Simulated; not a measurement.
# VF3Rb, r2SCAN: a self-consistent calculation at fixed positions

Program: an electronic-structure code (development build), plane waves with its own PAW datasets. The cell is a known structure type with other elements put in, at an estimated volume. It was generated, and needn't be a real material.

## Input

Lengths are in Å, energies in eV and positions fractional. Keys for the starting density, mixing and convergence are left out.

```yaml
crystal:
  lattice:
    - [4.19438614, 0.0, 0.0]
    - [0.0, 4.19438614, 0.0]
    - [0.0, 0.0, 4.19438614]
  atoms:
    - { symbol: V, position: [0.0, 0.0, 0.0], spin: 3.0 }
    - { symbol: F, position: [0.5, 0.0, 0.0] }
    - { symbol: F, position: [0.0, 0.5, 0.0] }
    - { symbol: F, position: [0.0, 0.0, 0.5] }
    - { symbol: Rb, position: [0.5, 0.5, 0.5] }
kpoints:
  mp_grid: { grid: [4, 4, 4], shift: [0.5, 0.5, 0.5] }
magnetization:
  spin_polarized: true
scf:
  occupations: { method: fermi_dirac }
hamiltonian:
  pseudopotentials: { kind: paw }
  xc: r2scan
basis:
  ecutwfc: 500
```

## Result

- Free energy: -8631.0705 eV per cell, -1726.2141 eV per atom (its zero depends on the PAW datasets)
- Energy extrapolated to zero smearing: -8631.0705 eV per cell
- Valence electrons: 43
- k-points at the start of the run: 4
- Spin: collinear
- Total spin moment of the cell: about 3.0 μB

Electrons near each atom are the smooth valence density's integral over a sphere (radii in Å: V 1.40, F 0.96, Rb 1.40). The spheres may overlap, only waves up to 11 Å⁻¹ are summed, and the values aren't ionic charges. The spin moments are the program's own, from other spheres that don't overlap.

| Atom | Electrons | Spin moment, μB |
|---|---|---|
| V 1 | 12.19 | 2.28 |
| F 2 | 6.76 | 0.03 |
| F 3 | 6.76 | 0.03 |
| F 4 | 6.76 | 0.03 |
| Rb 5 | 7.48 | 0.00 |

Long-wave Fourier components of the smooth valence density, as its integral over the cell times exp(-iG·r), in electrons:

| h k l | d, Å | Re | Im |
|---|---|---|---|
| 0 0 1 | 4.194 | 10.5 | 0.00 |
| 0 1 0 | 4.194 | 10.5 | 0.00 |
| 1 0 0 | 4.194 | 10.5 | 0.00 |
| 0 1 1 | 2.966 | 6.92 | 0.00 |
| 0 1 -1 | 2.966 | 6.92 | 0.00 |
| 1 0 1 | 2.966 | 6.92 | 0.00 |
| 1 0 -1 | 2.966 | 6.92 | 0.00 |
| 1 1 0 | 2.966 | 6.92 | 0.00 |
| 1 -1 0 | 2.966 | 6.92 | 0.00 |
| 1 1 1 | 2.422 | -10.2 | 0.00 |
| 1 1 -1 | 2.422 | -10.2 | 0.00 |
| 1 -1 1 | 2.422 | -10.2 | 0.00 |
| 1 -1 -1 | 2.422 | -10.2 | 0.00 |
| 0 0 2 | 2.097 | 20.9 | 0.00 |

This state isn't known to be the ground state.
